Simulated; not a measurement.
# Cd4Ni12N4, r2SCAN: a self-consistent calculation at fixed positions

Program: an electronic-structure code (development build), plane waves with its own PAW datasets. The cell is disordered. It was generated, and needn't be a real material.

## Input

Lengths are in Å, energies in eV and positions fractional. Keys for the starting density, mixing and convergence are left out.

```yaml
crystal:
  lattice:
    - [5.799588, -0.09073, 1.019907]
    - [0.116933, 6.620317, 0.523233]
    - [0.694616, -0.898472, 6.854756]
  atoms:
    - { symbol: Cd, position: [0.550411, 0.22908, 0.325005] }
    - { symbol: Cd, position: [0.463284, 0.590951, 0.221478] }
    - { symbol: Cd, position: [0.920525, 0.525171, 0.125573] }
    - { symbol: Cd, position: [0.012212, 0.5417, 0.738765] }
    - { symbol: Ni, position: [0.756237, 0.297452, 0.605136] }
    - { symbol: Ni, position: [0.211152, 0.232003, 0.014032] }
    - { symbol: Ni, position: [0.845749, 0.220073, 0.915123] }
    - { symbol: Ni, position: [0.675341, 0.80321, 0.831763] }
    - { symbol: Ni, position: [0.812136, 0.629413, 0.485012] }
    - { symbol: Ni, position: [0.206734, 0.876246, 0.749715] }
    - { symbol: Ni, position: [0.196459, 0.199461, 0.630417] }
    - { symbol: Ni, position: [0.931636, 0.000631, 0.199002] }
    - { symbol: Ni, position: [0.162048, 0.854943, 0.41145] }
    - { symbol: Ni, position: [0.663516, 0.959284, 0.525736] }
    - { symbol: Ni, position: [0.32926, 0.601791, 0.911842] }
    - { symbol: Ni, position: [0.123013, 0.363804, 0.357587] }
    - { symbol: "N", position: [0.526588, 0.071688, 0.98375] }
    - { symbol: "N", position: [0.560223, 0.904953, 0.244362] }
    - { symbol: "N", position: [0.275996, 0.921794, 0.028021] }
    - { symbol: "N", position: [0.467159, 0.139412, 0.760428] }
kpoints:
  mp_grid: { grid: [3, 3, 3], shift: [0.5, 0.5, 0.0] }
magnetization:
  spin_polarized: false
scf:
  occupations: { method: fermi_dirac, width: 0.0323 }
  lower_state_search: "off"
hamiltonian:
  pseudopotentials: { kind: paw }
  xc: r2scan
basis:
  ecutwfc: 500
```

## Result

- Free energy: -104738.1859 eV per cell, -5236.9093 eV per atom (its zero depends on the PAW datasets)
- Energy extrapolated to zero smearing: -104738.1512 eV per cell
- Valence electrons: 316
- k-points at the start of the run: 14
- Spin: not polarised

Electrons near each atom are the smooth valence density's integral over a sphere (radii in Å: Cd 1.40, Ni 1.38, N 1.02). The spheres may overlap, only waves up to 11 Å⁻¹ are summed, and the values aren't ionic charges.

| Atom | Electrons |
|---|---|
| Cd 1 | 19.07 |
| Cd 2 | 19.07 |
| Cd 3 | 19.15 |
| Cd 4 | 19.21 |
| Ni 5 | 17.78 |
| Ni 6 | 17.99 |
| Ni 7 | 17.71 |
| Ni 8 | 17.56 |
| Ni 9 | 17.78 |
| Ni 10 | 17.66 |
| Ni 11 | 17.80 |
| Ni 12 | 17.61 |
| Ni 13 | 17.40 |
| Ni 14 | 17.80 |
| Ni 15 | 17.66 |
| Ni 16 | 17.77 |
| N 17 | 4.67 |
| N 18 | 4.62 |
| N 19 | 4.64 |
| N 20 | 4.73 |

Long-wave Fourier components of the smooth valence density, as the integral over the cell of the density times exp(-iG·r), in electrons:

| h k l | d, Å | Re | Im |
|---|---|---|---|
| 0 0 1 | 6.677 | -7.99 | 4.00 |
| 0 1 0 | 6.631 | -3.43 | -11.9 |
| 1 0 0 | 5.666 | 27.5 | -0.86 |
| 1 0 1 | 5.052 | 0.94 | -9.91 |
| 0 1 -1 | 4.842 | -4.16 | -8.47 |
| 0 1 1 | 4.579 | -17.8 | 9.51 |
| 1 1 0 | 4.373 | -18.9 | -10.3 |
| 1 -1 0 | 4.245 | -17.3 | 10.4 |
| 1 -1 1 | 4.048 | 8.21 | 7.05 |
| 1 1 1 | 3.989 | 30.6 | -25.1 |
| 1 0 -1 | 3.835 | -4.09 | -26.7 |
| 1 1 -1 | 3.398 | -1.08 | 4.67 |
| 0 0 2 | 3.339 | -9.04 | 13.0 |
| 0 2 0 | 3.315 | -14.1 | -7.12 |

This state isn't known to be the ground state. Spin polarisation was switched off, and a magnetic state may lie much lower.
